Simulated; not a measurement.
# S8Pt2P2Na2, PBE: a self-consistent calculation at fixed positions

Program: an electronic-structure code (development build), plane waves with its own PAW datasets. The cell is a known structure type with other elements put in, then strained and with its atoms displaced. It was generated, and needn't be a real material.

## Input

Lengths are in Å, energies in eV and positions fractional. Keys for the starting density, mixing and convergence are left out.

```yaml
crystal:
  lattice:
    - [0.004125, 7.516674, -0.039458]
    - [7.535956, 0.004125, 0.041503]
    - [3.735308, 3.793421, -6.21474]
  atoms:
    - { symbol: S, position: [0.292778, 0.494172, 0.709261] }
    - { symbol: S, position: [0.488922, 0.99136, 0.721878] }
    - { symbol: S, position: [0.996627, 0.792495, 0.717068] }
    - { symbol: S, position: [0.792331, 0.294639, 0.713774] }
    - { symbol: S, position: [0.205345, 0.705599, 0.286951] }
    - { symbol: S, position: [0.009667, 0.207876, 0.281109] }
    - { symbol: S, position: [0.506977, 0.00319, 0.290177] }
    - { symbol: S, position: [0.710458, 0.509155, 0.279249] }
    - { symbol: Pt, position: [0.003866, 0.503646, 0.998531] }
    - { symbol: Pt, position: [0.499815, 0.995815, 0.999033] }
    - { symbol: P, position: [0.253321, 0.749389, 0.497601] }
    - { symbol: P, position: [0.751531, 0.246979, 0.500685] }
    - { symbol: Na, position: [0.24916, 0.24199, 0.50149] }
    - { symbol: Na, position: [0.754012, 0.749925, 0.494128] }
kpoints:
  mp_grid: { grid: [3, 3, 3], shift: [0.0, 0.5, 0.0] }
magnetization:
  spin_polarized: false
scf:
  occupations: { method: fermi_dirac }
  lower_state_search: "off"
hamiltonian:
  pseudopotentials: { kind: paw }
  xc: pbe
basis:
  ecutwfc: 420
```

## Result

- Free energy: -36754.4873 eV per cell, -2625.3205 eV per atom (its zero depends on the PAW datasets)
- Energy extrapolated to zero smearing: -36754.4871 eV per cell
- Valence electrons: 112
- k-points at the start of the run: 14
- Spin: not polarised

Electrons near each atom are the smooth valence density's integral over a sphere (radii in Å: S 1.32, Pt 1.40, P 1.39, Na 1.40). The spheres may overlap, only waves up to 11 Å⁻¹ are summed, and the values aren't ionic charges.

| Atom | Electrons |
|---|---|
| S 1 | 5.48 |
| S 2 | 5.47 |
| S 3 | 5.46 |
| S 4 | 5.43 |
| S 5 | 5.46 |
| S 6 | 5.45 |
| S 7 | 5.46 |
| S 8 | 5.43 |
| Pt 9 | 17.09 |
| Pt 10 | 17.06 |
| P 11 | 5.50 |
| P 12 | 5.35 |
| Na 13 | 8.15 |
| Na 14 | 8.15 |

Long-wave Fourier components of the smooth valence density, as its integral over the cell times exp(-iG·r), in electrons:

| h k l | d, Å | Re | Im |
|---|---|---|---|
| 0 1 0 | 6.476 | 0.32 | 1.08 |
| 1 0 1 | 6.462 | 0.39 | -0.17 |
| 0 1 1 | 6.412 | 0.13 | 0.78 |
| 1 0 0 | 6.402 | 0.34 | -0.69 |
| 0 0 1 | 6.215 | -0.58 | -0.02 |
| 1 1 1 | 5.325 | -34.2 | 0.51 |
| 1 -1 0 | 5.319 | -34.3 | -0.07 |
| 1 -1 1 | 4.072 | -33.7 | -0.07 |
| 1 1 0 | 4.044 | -34.0 | -0.25 |
| 1 1 2 | 4.043 | -34.1 | -1.01 |
| 1 -1 -1 | 4.011 | -33.9 | 1.12 |
| 0 2 1 | 3.768 | 36.3 | 1.31 |
| 2 0 1 | 3.758 | 36.5 | -0.56 |
| 0 1 -1 | 3.648 | -0.66 | 0.47 |

This state isn't known to be the ground state.
